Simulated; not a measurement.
# TmS2Na, a composed functional: a self-consistent calculation at fixed positions

Program: an electronic-structure code (development build), plane waves with its own PAW datasets. The cell matches entry 4030531 of the Crystallography Open Database, at 0.994 times its volume per atom.

## Input

Lengths are in Å, energies in eV and positions fractional. Keys for the starting density, mixing and convergence are left out.

```yaml
crystal:
  lattice:
    - [1.95406189, 1.1281752, 6.57604526]
    - [-1.95406189, 1.1281752, 6.57604526]
    - [0.0, -2.25636039, 6.57604526]
  atoms:
    - { symbol: Tm, position: [0.0, 0.0, 0.0], spin: 2.0 }
    - { symbol: S, position: [0.25731, 0.25731, 0.25731] }
    - { symbol: S, position: [0.74269, 0.74269, 0.74269] }
    - { symbol: Na, position: [0.5, 0.5, 0.5] }
kpoints:
  mp_grid: { grid: [5, 5, 5], shift: [0, 0, 0] }
magnetization:
  spin_polarized: true
scf:
  occupations: { method: fermi_dirac }
hamiltonian:
  pseudopotentials: { kind: paw }
  xc:
    exchange: pbe
    correlation: pbe
    exx: { coeff: 0.141, omega: 0.178 }
basis:
  ecutwfc: 420
```

## Result

- Free energy: -16209.4679 eV per cell, -4052.3670 eV per atom (its zero depends on the PAW datasets)
- Energy extrapolated to zero smearing: -16209.4676 eV per cell
- Valence electrons: 44
- k-points at the start of the run: 19
- Spin: collinear
- Total spin moment of the cell: about 2.0 μB

Electrons near each atom are the smooth valence density's integral over a sphere (radii in Å: Tm 1.40, S 1.32, Na 1.40). The spheres may overlap, only waves up to 11 Å⁻¹ are summed, and the values aren't ionic charges. The spin moments are the program's own, from other spheres that don't overlap.

| Atom | Electrons | Spin moment, μB |
|---|---|---|
| Tm 1 | 20.69 | 1.93 |
| S 2 | 5.43 | 0.02 |
| S 3 | 5.43 | 0.02 |
| Na 4 | 8.25 | 0.00 |

Long-wave Fourier components of the smooth valence density, as its integral over the cell times exp(-iG·r), in electrons:

| h k l | d, Å | Re | Im |
|---|---|---|---|
| 1 1 1 | 6.576 | 13.9 | 0.00 |
| 0 0 1 | 3.336 | 9.23 | 0.00 |
| 0 1 0 | 3.336 | 9.23 | 0.00 |
| 1 0 0 | 3.336 | 9.23 | 0.00 |
| 2 2 2 | 3.288 | 17.3 | 0.00 |
| 1 1 0 | 3.201 | 17.0 | 0.00 |
| 0 1 1 | 3.201 | 17.0 | 0.00 |
| 1 0 1 | 3.201 | 17.0 | 0.00 |
| 1 2 1 | 2.791 | 26.0 | 0.00 |
| 2 1 1 | 2.791 | 26.0 | 0.00 |
| 1 1 2 | 2.791 | 26.0 | 0.00 |
| 2 2 1 | 2.569 | 6.97 | 0.00 |
| 1 2 2 | 2.569 | 6.97 | 0.00 |
| 2 1 2 | 2.569 | 6.97 | 0.00 |

This state isn't known to be the ground state. An open f shell has many self-consistent states, and a run often ends in a higher one.
